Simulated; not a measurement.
# Ni2La2In4, PBE +U: a self-consistent calculation at fixed positions

Program: an electronic-structure code (development build), plane waves with its own PAW datasets. The cell is a known structure type with other elements put in, then strained and with its atoms displaced. It was generated, and needn't be a real material.

## Input

Lengths are in Å, energies in eV and positions fractional. Keys for the starting density, mixing and convergence are left out.

```yaml
crystal:
  lattice:
    - [4.452668, 0.074692, -0.011713]
    - [2.136154, -5.407139, -0.038]
    - [0.019814, -0.045038, -7.657994]
  atoms:
    - { symbol: Ni, position: [0.767611, 0.465216, 0.745815], spin: 2, spin_axis: [-0.48794, 0.83531, -0.25331] }
    - { symbol: Ni, position: [0.230315, 0.559147, 0.28135], spin: 2, spin_axis: [0.87176, -0.46773, 0.14585] }
    - { symbol: La, position: [0.048401, 0.839422, 0.68797] }
    - { symbol: La, position: [0.954859, 0.152036, 0.213417] }
    - { symbol: In, position: [0.266007, 0.31931, 0.96682] }
    - { symbol: In, position: [0.705265, 0.675931, 0.443417] }
    - { symbol: In, position: [0.697322, 0.669802, 0.030989] }
    - { symbol: In, position: [0.388698, 0.21407, 0.576456] }
kpoints:
  mp_grid: { grid: [4, 4, 3], shift: [0.5, 0.0, 0.0] }
magnetization:
  noncollinear: true
  spin_orbit: false
scf:
  occupations: { method: cold, width: 0.0853 }
hamiltonian:
  pseudopotentials: { kind: paw }
  xc: pbe
  hubbard:
    projectors: all-electron-ortho-atomic
    sites: [{ species: Ni, l: d, u_eff: 6.0 }]
basis:
  ecutwfc: 420
```

## Result

- Free energy: -46566.5329 eV per cell, -5820.8166 eV per atom (its zero depends on the PAW datasets)
- Energy extrapolated to zero smearing: -46566.5352 eV per cell
- Valence electrons: 110
- k-points at the start of the run: 48
- Spin: spinor wavefunctions, with every site's spin moment under 0.01 μB

Electrons near each atom are the smooth valence density's integral over a sphere (radii in Å: Ni 1.38, La 1.40, In 1.40). The spheres may overlap, only waves up to 11 Å⁻¹ are summed, and the values aren't ionic charges.

| Atom | Electrons |
|---|---|
| Ni 1 | 17.73 |
| Ni 2 | 17.63 |
| La 3 | 8.29 |
| La 4 | 8.28 |
| In 5 | 11.68 |
| In 6 | 11.68 |
| In 7 | 11.59 |
| In 8 | 11.50 |

Eigenvalues of the Hubbard occupation matrices (spin and orbital together):

- Ni 1 3d: 0.88 0.88 0.91 0.91 0.92 0.92 0.93 0.93 0.93 0.93
- Ni 2 3d: 0.89 0.89 0.90 0.90 0.91 0.91 0.93 0.93 0.94 0.94

Long-wave Fourier components of the smooth valence density, as its integral over the cell times exp(-iG·r), in electrons:

| h k l | d, Å | Re | Im |
|---|---|---|---|
| 0 0 1 | 7.657 | -3.65 | 1.40 |
| 0 1 0 | 5.442 | -35.1 | 1.46 |
| 0 1 1 | 4.461 | 5.88 | -3.30 |
| 0 1 -1 | 4.411 | -13.4 | -5.69 |
| 1 0 0 | 4.169 | 1.43 | 2.48 |
| 1 1 0 | 4.072 | -14.2 | -3.14 |
| 0 0 2 | 3.829 | -9.40 | -2.85 |
| 1 0 1 | 3.662 | -14.1 | -2.24 |
| 1 0 -1 | 3.660 | 20.9 | 2.48 |
| 1 1 1 | 3.610 | 13.7 | -9.32 |
| 1 1 -1 | 3.581 | -18.3 | -1.91 |
| 0 1 2 | 3.149 | 7.23 | -11.0 |
| 0 1 -2 | 3.114 | 20.3 | 10.2 |
| 1 -1 0 | 2.859 | 15.7 | -7.60 |

This state isn't known to be the ground state.
